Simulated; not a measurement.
# Ca3Li3Ir3, a composed functional: a self-consistent calculation at fixed positions

Program: an electronic-structure code (development build), plane waves with its own PAW datasets. The cell is a known structure type with other elements put in, at an estimated volume. It was generated, and needn't be a real material.

## Input

Lengths are in Å, energies in eV and positions fractional. Keys for the starting density, mixing and convergence are left out.

```yaml
crystal:
  lattice:
    - [2.232108, 3.866121, 0.0]
    - [-2.232108, 3.866121, 0.0]
    - [0.0, 0.0, 9.945618]
  atoms:
    - { symbol: Ca, position: [0.0, 0.0, 0.3342] }
    - { symbol: Ca, position: [0.0, 0.0, 0.6658] }
    - { symbol: Ca, position: [0.0, 0.0, 0.0] }
    - { symbol: Li, position: [0.6667, 0.6666, 0.208] }
    - { symbol: Li, position: [0.6666, 0.6667, 0.792] }
    - { symbol: Li, position: [0.3333, 0.3334, 0.5] }
    - { symbol: Ir, position: [0.3333, 0.3334, 0.1533] }
    - { symbol: Ir, position: [0.3334, 0.3333, 0.8467] }
    - { symbol: Ir, position: [0.6667, 0.6666, 0.5] }
kpoints:
  mp_grid: { grid: [5, 5, 2], shift: [0.0, 0.0, 0.0] }
magnetization:
  spin_polarized: false
scf:
  occupations: { method: fermi_dirac, width: 0.0158 }
  lower_state_search: "off"
hamiltonian:
  pseudopotentials: { kind: paw }
  xc: { exchange: { slater: 0.56, rpbe: 0.44 }, correlation: pbe }
basis:
  ecutwfc: 420
```

## Result

- Free energy: -41166.6897 eV per cell, -4574.0766 eV per atom (its zero depends on the PAW datasets)
- Energy extrapolated to zero smearing: -41166.6867 eV per cell
- Valence electrons: 90
- k-points at the start of the run: 26
- Spin: not polarised

Electrons near each atom are the smooth valence density's integral over a sphere (radii in Å: Ca 1.40, Li 1.40, Ir 1.40). The spheres may overlap, only waves up to 11 Å⁻¹ are summed, and the values aren't ionic charges.

| Atom | Electrons |
|---|---|
| Ca 1 | 8.57 |
| Ca 2 | 8.57 |
| Ca 3 | 8.59 |
| Li 4 | 2.97 |
| Li 5 | 2.97 |
| Li 6 | 3.00 |
| Ir 7 | 15.79 |
| Ir 8 | 15.79 |
| Ir 9 | 15.85 |

Long-wave Fourier components of the smooth valence density, as its integral over the cell times exp(-iG·r), in electrons:

| h k l | d, Å | Re | Im |
|---|---|---|---|
| 0 0 1 | 9.946 | 0.85 | 0.00 |
| 0 0 2 | 4.973 | 2.63 | 0.00 |
| 0 1 0 | 3.866 | -1.36 | -8.73 |
| 1 0 0 | 3.866 | -1.35 | -8.73 |
| 1 1 0 | 3.866 | -1.34 | 8.73 |
| 0 1 1 | 3.603 | -0.36 | -18.9 |
| 0 1 -1 | 3.603 | -0.37 | -18.9 |
| 1 0 1 | 3.603 | -0.38 | -18.9 |
| 1 0 -1 | 3.603 | -0.37 | -18.9 |
| 1 1 1 | 3.603 | -0.37 | 18.9 |
| 1 1 -1 | 3.603 | -0.37 | 18.9 |
| 0 0 3 | 3.315 | -18.7 | 0.00 |
| 0 1 2 | 3.052 | -0.75 | 10.4 |
| 0 1 -2 | 3.052 | -0.75 | 10.4 |

This state isn't known to be the ground state.
